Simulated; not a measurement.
# SnHgK2Se4, a composed functional: a self-consistent calculation at fixed positions

Program: an electronic-structure code (development build), plane waves with its own PAW datasets. The cell is strained, with displaced atoms. It was generated, and needn't be a real material.

## Input

Lengths are in Å, energies in eV and positions fractional. Keys for the starting density, mixing and convergence are left out.

```yaml
crystal:
  lattice:
    - [-3.832695, 3.904869, 3.560522]
    - [3.859519, -3.835139, 3.51071]
    - [3.937451, 3.939894, -3.47957]
  atoms:
    - { symbol: Sn, position: [0.520676, 0.515447, 0.017453] }
    - { symbol: Hg, position: [0.979809, 0.007541, 0.975102] }
    - { symbol: K, position: [0.525546, 0.989702, 0.522173] }
    - { symbol: K, position: [0.987729, 0.476863, 0.508408] }
    - { symbol: Se, position: [0.588784, 0.562, 0.662196] }
    - { symbol: Se, position: [0.444442, 0.05887, 0.985164] }
    - { symbol: Se, position: [0.914304, 0.95001, 0.371553] }
    - { symbol: Se, position: [0.072549, 0.414549, 0.011941] }
kpoints:
  mp_grid: { grid: [2, 2, 2], shift: [0, 0, 0] }
magnetization:
  spin_polarized: false
scf:
  occupations: { method: fermi_dirac }
hamiltonian:
  pseudopotentials: { kind: paw }
  xc: { preset: r2scan0, exx: 0.115 }
basis:
  ecutwfc: 500
```

## Result

The hybrid ran on the mesh above. Its free energy and density were then corrected to a 4×4×3 mesh, by adding the change that an r2SCAN run showed between the two meshes.

- Free energy: -44867.2476 eV per cell, -5608.4059 eV per atom (its zero depends on the PAW datasets)
- Valence electrons: 116
- k-points at the start of the run: 8
- Spin: not polarised

Electrons near each atom are the smooth valence density's integral over a sphere (radii in Å: Sn 1.40, Hg 1.40, K 1.40, Se 1.40). The spheres may overlap, only waves up to 11 Å⁻¹ are summed, and the values aren't ionic charges.

| Atom | Electrons |
|---|---|
| Sn 1 | 12.12 |
| Hg 2 | 18.67 |
| K 3 | 7.88 |
| K 4 | 7.85 |
| Se 5 | 15.08 |
| Se 6 | 14.97 |
| Se 7 | 15.02 |
| Se 8 | 15.13 |

Long-wave Fourier components of the smooth valence density, as its integral over the cell times exp(-iG·r), in electrons:

| h k l | d, Å | Re | Im |
|---|---|---|---|
| 0 0 1 | 5.603 | 24.9 | 4.89 |
| 1 -1 0 | 5.456 | 23.3 | 7.94 |
| 1 0 0 | 5.304 | 5.22 | 8.95 |
| 0 1 0 | 5.256 | 7.25 | -2.88 |
| 1 0 -1 | 5.218 | 4.15 | -0.15 |
| 0 1 -1 | 5.199 | 5.35 | -3.04 |
| 1 -1 1 | 3.921 | 9.69 | 3.25 |
| 1 -1 -1 | 3.897 | 0.11 | 0.46 |
| 1 1 -1 | 3.535 | -13.7 | -2.26 |
| 1 0 1 | 3.193 | 1.02 | -29.1 |
| 0 1 1 | 3.177 | 2.35 | -25.6 |
| 0 1 -2 | 3.139 | 8.37 | -40.2 |
| 1 0 -2 | 3.137 | 8.29 | -29.1 |
| 2 -1 0 | 3.130 | 7.41 | 39.3 |

This state isn't known to be the ground state.
